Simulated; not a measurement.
# Sr2Pd6Pt8, a composed functional: a self-consistent calculation at fixed positions

Program: an electronic-structure code (development build), plane waves with its own PAW datasets. The cell is a known structure type with other elements put in, then strained and with its atoms displaced. It was generated, and needn't be a real material.

## Input

Lengths are in Å, energies in eV and positions fractional. Keys for the starting density, mixing and convergence are left out.

```yaml
crystal:
  lattice:
    - [6.224257, -0.109378, 0.065662]
    - [-0.109378, 6.445967, -0.019404]
    - [0.065662, -0.019404, 6.510305]
  atoms:
    - { symbol: Sr, position: [0.98878, 0.98721, 0.990588] }
    - { symbol: Sr, position: [0.481105, 0.506376, 0.496273] }
    - { symbol: Pd, position: [0.254666, 0.997688, 0.488096] }
    - { symbol: Pd, position: [0.512268, 0.757742, 0.008642] }
    - { symbol: Pd, position: [0.767226, 0.99218, 0.500338] }
    - { symbol: Pd, position: [0.500594, 0.247515, 0.99451] }
    - { symbol: Pd, position: [0.9859, 0.503567, 0.746716] }
    - { symbol: Pd, position: [0.999707, 0.491455, 0.267444] }
    - { symbol: Pt, position: [0.249815, 0.240902, 0.254993] }
    - { symbol: Pt, position: [0.253403, 0.739575, 0.752042] }
    - { symbol: Pt, position: [0.749033, 0.756997, 0.236329] }
    - { symbol: Pt, position: [0.756117, 0.255871, 0.755447] }
    - { symbol: Pt, position: [0.731128, 0.742439, 0.735296] }
    - { symbol: Pt, position: [0.761531, 0.240362, 0.235161] }
    - { symbol: Pt, position: [0.252886, 0.24484, 0.745433] }
    - { symbol: Pt, position: [0.243498, 0.741755, 0.251764] }
kpoints:
  mp_grid: { grid: [3, 3, 3], shift: [0.5, 0.0, 0.5] }
magnetization:
  spin_polarized: false
scf:
  occupations: { method: fermi_dirac }
  lower_state_search: "off"
hamiltonian:
  pseudopotentials: { kind: paw }
  xc: { exchange: r2scan, correlation: pbe }
basis:
  ecutwfc: 500
```

## Result

- Free energy: -149278.5160 eV per cell, -9329.9072 eV per atom (its zero depends on the PAW datasets)
- Energy extrapolated to zero smearing: -149278.4008 eV per cell
- Valence electrons: 272
- k-points at the start of the run: 14
- Spin: not polarised

Electrons near each atom are the smooth valence density's integral over a sphere (radii in Å: Sr 1.40, Pd 1.40, Pt 1.40). The spheres may overlap, only waves up to 11 Å⁻¹ are summed, and the values aren't ionic charges.

| Atom | Electrons |
|---|---|
| Sr 1 | 8.56 |
| Sr 2 | 8.58 |
| Pd 3 | 18.26 |
| Pd 4 | 18.53 |
| Pd 5 | 18.12 |
| Pd 6 | 18.36 |
| Pd 7 | 18.54 |
| Pd 8 | 18.46 |
| Pt 9 | 17.71 |
| Pt 10 | 17.57 |
| Pt 11 | 17.80 |
| Pt 12 | 17.82 |
| Pt 13 | 17.78 |
| Pt 14 | 17.66 |
| Pt 15 | 17.55 |
| Pt 16 | 17.76 |

Long-wave Fourier components of the smooth valence density, as its integral over the cell times exp(-iG·r), in electrons:

| h k l | d, Å | Re | Im |
|---|---|---|---|
| 0 0 1 | 6.509 | -1.13 | -1.05 |
| 0 1 0 | 6.443 | 0.93 | 1.47 |
| 1 0 0 | 6.221 | 1.11 | 2.10 |
| 0 1 -1 | 4.592 | -13.0 | 2.23 |
| 0 1 1 | 4.567 | -12.4 | -5.52 |
| 1 -1 0 | 4.554 | -13.7 | 3.51 |
| 1 0 1 | 4.544 | -20.7 | 2.74 |
| 1 0 -1 | 4.452 | -16.1 | 7.31 |
| 1 1 0 | 4.400 | -16.8 | -2.23 |
| 1 -1 1 | 3.765 | 0.66 | -0.67 |
| 1 -1 -1 | 3.699 | -4.80 | -0.86 |
| 1 1 1 | 3.664 | 3.05 | 1.24 |
| 1 1 -1 | 3.627 | 0.39 | 0.36 |
| 0 0 2 | 3.255 | -57.8 | -0.57 |

This state isn't known to be the ground state.
